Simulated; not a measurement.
# Ru4Ge8Ga4Te8Sr2, a composed functional: a self-consistent calculation at fixed positions

Program: an electronic-structure code (development build), plane waves with its own PAW datasets. The cell is a stack of two films. It was generated, and needn't be a real material.

## Input

Lengths are in Å, energies in eV and positions fractional. Keys for the starting density, mixing and convergence are left out.

```yaml
crystal:
  lattice:
    - [6.426899, -0.033109, -0.031924]
    - [-2.9236, -5.254488, 0.014112]
    - [-0.085251, 0.001742, 18.258601]
  atoms:
    - { symbol: Ru, position: [0.768946, 0.333811, 0.095917] }
    - { symbol: Ru, position: [0.025075, 0.959222, 0.244842] }
    - { symbol: Ge, position: [0.770529, 0.473049, 0.225914] }
    - { symbol: Ge, position: [0.677988, 0.922543, 0.177476] }
    - { symbol: Ge, position: [0.427776, 0.005541, 0.033978] }
    - { symbol: Ge, position: [0.500281, 0.52, 0.093792] }
    - { symbol: Ge, position: [0.282729, 0.730238, 0.260818] }
    - { symbol: Ge, position: [0.82869, 0.027182, 0.031281] }
    - { symbol: Ge, position: [0.119932, 0.328971, 0.170294] }
    - { symbol: Ge, position: [0.994248, 0.782252, 0.111508] }
    - { symbol: Ru, position: [0.122675, 0.497315, 0.024474] }
    - { symbol: Ru, position: [0.404552, 0.135593, 0.168087] }
    - { symbol: Ga, position: [0.272143, 0.472166, 0.359494] }
    - { symbol: Ga, position: [0.737955, 0.949143, 0.364756] }
    - { symbol: Ga, position: [0.735315, 0.960361, 0.710379] }
    - { symbol: Ga, position: [0.255215, 0.450358, 0.70496] }
    - { symbol: Te, position: [0.503895, 0.720489, 0.819882] }
    - { symbol: Te, position: [0.977932, 0.222874, 0.926655] }
    - { symbol: Te, position: [0.49847, 0.715675, 0.581326] }
    - { symbol: Te, position: [0.986607, 0.201929, 0.486383] }
    - { symbol: Te, position: [0.309892, 0.877069, 0.367201] }
    - { symbol: Te, position: [0.684481, 0.568905, 0.363472] }
    - { symbol: Te, position: [0.163677, 0.018355, 0.705278] }
    - { symbol: Te, position: [0.856595, 0.41577, 0.700636] }
    - { symbol: Sr, position: [0.008917, 0.725301, 0.871864] }
    - { symbol: Sr, position: [0.992155, 0.717728, 0.53233] }
kpoints:
  mp_grid: { grid: [3, 4, 1], shift: [0.0, 0.5, 0.5] }
magnetization:
  spin_polarized: false
scf:
  occupations: { method: fermi_dirac }
  lower_state_search: "off"
hamiltonian:
  pseudopotentials: { kind: paw }
  xc: { exchange: { rpbe: 0.26, slater: 0.74 }, correlation: lyp }
basis:
  ecutwfc: 420
```

## Result

- Free energy: -132956.7340 eV per cell, -5113.7205 eV per atom (its zero depends on the PAW datasets)
- Energy extrapolated to zero smearing: -132956.5249 eV per cell
- Valence electrons: 376
- k-points at the start of the run: 6
- Spin: not polarised

Electrons near each atom are the smooth valence density's integral over a sphere (radii in Å: Ru 1.40, Ge 1.40, Ga 1.40, Te 1.40, Sr 1.40). The spheres may overlap, only waves up to 11 Å⁻¹ are summed, and the values aren't ionic charges.

| Atom | Electrons |
|---|---|
| Ru 1 | 15.88 |
| Ru 2 | 15.35 |
| Ge 3 | 13.10 |
| Ge 4 | 13.16 |
| Ge 5 | 13.03 |
| Ge 6 | 13.18 |
| Ge 7 | 13.65 |
| Ge 8 | 13.62 |
| Ge 9 | 13.18 |
| Ge 10 | 13.20 |
| Ru 11 | 15.53 |
| Ru 12 | 15.55 |
| Ga 13 | 12.45 |
| Ga 14 | 12.50 |
| Ga 15 | 12.23 |
| Ga 16 | 12.31 |
| Te 17 | 14.24 |
| Te 18 | 14.63 |
| Te 19 | 14.11 |
| Te 20 | 14.16 |
| Te 21 | 14.68 |
| Te 22 | 14.53 |
| Te 23 | 14.30 |
| Te 24 | 14.30 |
| Sr 25 | 8.03 |
| Sr 26 | 8.06 |

Long-wave Fourier components of the smooth valence density, as its integral over the cell times exp(-iG·r), in electrons:

| h k l | d, Å | Re | Im |
|---|---|---|---|
| 0 0 1 | 18.258 | 35.0 | -66.7 |
| 0 0 2 | 9.129 | -36.3 | -49.1 |
| 0 0 3 | 6.086 | 21.4 | -47.3 |
| 1 0 0 | 5.632 | 27.1 | 4.86 |
| 1 0 -1 | 5.395 | 7.57 | -0.07 |
| 1 0 1 | 5.369 | 10.2 | 15.0 |
| 1 -1 0 | 5.339 | -3.12 | 48.9 |
| 0 1 0 | 5.269 | 4.89 | 19.3 |
| 1 -1 -1 | 5.136 | 8.54 | -8.50 |
| 1 -1 1 | 5.114 | -45.2 | -2.79 |
| 0 1 -1 | 5.063 | 1.11 | -19.8 |
| 0 1 1 | 5.063 | 5.65 | -30.1 |
| 1 0 -2 | 4.812 | 3.27 | 8.27 |
| 1 0 2 | 4.775 | 22.8 | 7.72 |

This state isn't known to be the ground state.
